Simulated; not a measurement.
# Sr6Ga2N6, PBE: a self-consistent calculation at fixed positions

Program: an electronic-structure code (development build), plane waves with its own PAW datasets. The cell is a slab in vacuum. It was generated, and needn't be a real material.

## Input

Lengths are in Å, energies in eV and positions fractional. Keys for the starting density, mixing and convergence are left out.

```yaml
crystal:
  lattice:
    - [5.419698, 0.0, 0.0]
    - [0.095227, -7.528736, 0.0]
    - [0.0, 0.0, 19.91305003]
  atoms:
    - { symbol: Sr, position: [0.766894, 0.130699, 0.48810153] }
    - { symbol: Sr, position: [0.271563, 0.79406, 0.50993424] }
    - { symbol: Sr, position: [0.768423, 0.594794, 0.42095235] }
    - { symbol: Sr, position: [0.290766, 0.176428, 0.63489804] }
    - { symbol: Sr, position: [0.781807, 0.524348, 0.60384317] }
    - { symbol: Sr, position: [0.254728, 0.230288, 0.3748539] }
    - { symbol: Ga, position: [0.78292, 0.927327, 0.61177343] }
    - { symbol: Ga, position: [0.287489, 0.413075, 0.50749095] }
    - { symbol: "N", position: [0.767894, 0.788918, 0.52693246] }
    - { symbol: "N", position: [0.278179, 0.549219, 0.42406455] }
    - { symbol: "N", position: [0.786186, 0.151214, 0.62249926] }
    - { symbol: "N", position: [0.289136, 0.514289, 0.59325715] }
    - { symbol: "N", position: [0.757476, 0.263892, 0.36510196] }
    - { symbol: "N", position: [0.243367, 0.154863, 0.4932931] }
kpoints:
  mp_grid: { grid: [4, 3, 1], shift: [0.5, 0.5, 0.0] }
magnetization:
  spin_polarized: false
scf:
  occupations: { method: fermi_dirac }
hamiltonian:
  pseudopotentials: { kind: paw }
  xc: pbe
basis:
  ecutwfc: 420
efield:
  axis: 3
  dipole_correction: true
```

## Result

- Free energy: -31138.2125 eV per cell, -2224.1580 eV per atom (its zero depends on the PAW datasets)
- Energy extrapolated to zero smearing: -31138.0817 eV per cell
- Valence electrons: 116
- k-points at the start of the run: 6
- Spin: not polarised

Electrons near each atom are the smooth valence density's integral over a sphere (radii in Å: Sr 1.40, Ga 1.40, N 1.02). The spheres may overlap, only waves up to 11 Å⁻¹ are summed, and the values aren't ionic charges.

| Atom | Electrons |
|---|---|
| Sr 1 | 8.14 |
| Sr 2 | 8.15 |
| Sr 3 | 8.06 |
| Sr 4 | 8.05 |
| Sr 5 | 8.08 |
| Sr 6 | 8.13 |
| Ga 7 | 12.86 |
| Ga 8 | 12.84 |
| N 9 | 4.72 |
| N 10 | 4.69 |
| N 11 | 4.84 |
| N 12 | 4.71 |
| N 13 | 4.45 |
| N 14 | 4.73 |

Long-wave Fourier components of the smooth valence density, as the integral over the cell of the density times exp(-iG·r), in electrons:

| h k l | d, Å | Re | Im |
|---|---|---|---|
| 0 0 1 | 19.913 | -97.2 | 11.3 |
| 0 0 2 | 9.957 | 52.8 | -16.1 |
| 0 1 0 | 7.529 | -5.21 | -15.3 |
| 0 1 1 | 7.042 | 1.51 | 18.1 |
| 0 1 -1 | 7.042 | 10.6 | 1.33 |
| 0 0 3 | 6.638 | -8.32 | 12.4 |
| 0 1 2 | 6.005 | -0.57 | -9.85 |
| 0 1 -2 | 6.005 | -14.0 | 14.1 |
| 1 0 0 | 5.419 | -0.28 | 0.31 |
| 1 0 1 | 5.229 | -5.94 | 2.88 |
| 1 0 -1 | 5.229 | 7.24 | 1.05 |
| 0 1 3 | 4.979 | 0.60 | -1.09 |
| 0 1 -3 | 4.979 | 12.1 | -19.6 |
| 0 0 4 | 4.978 | -14.7 | -3.15 |

This state isn't known to be the ground state.
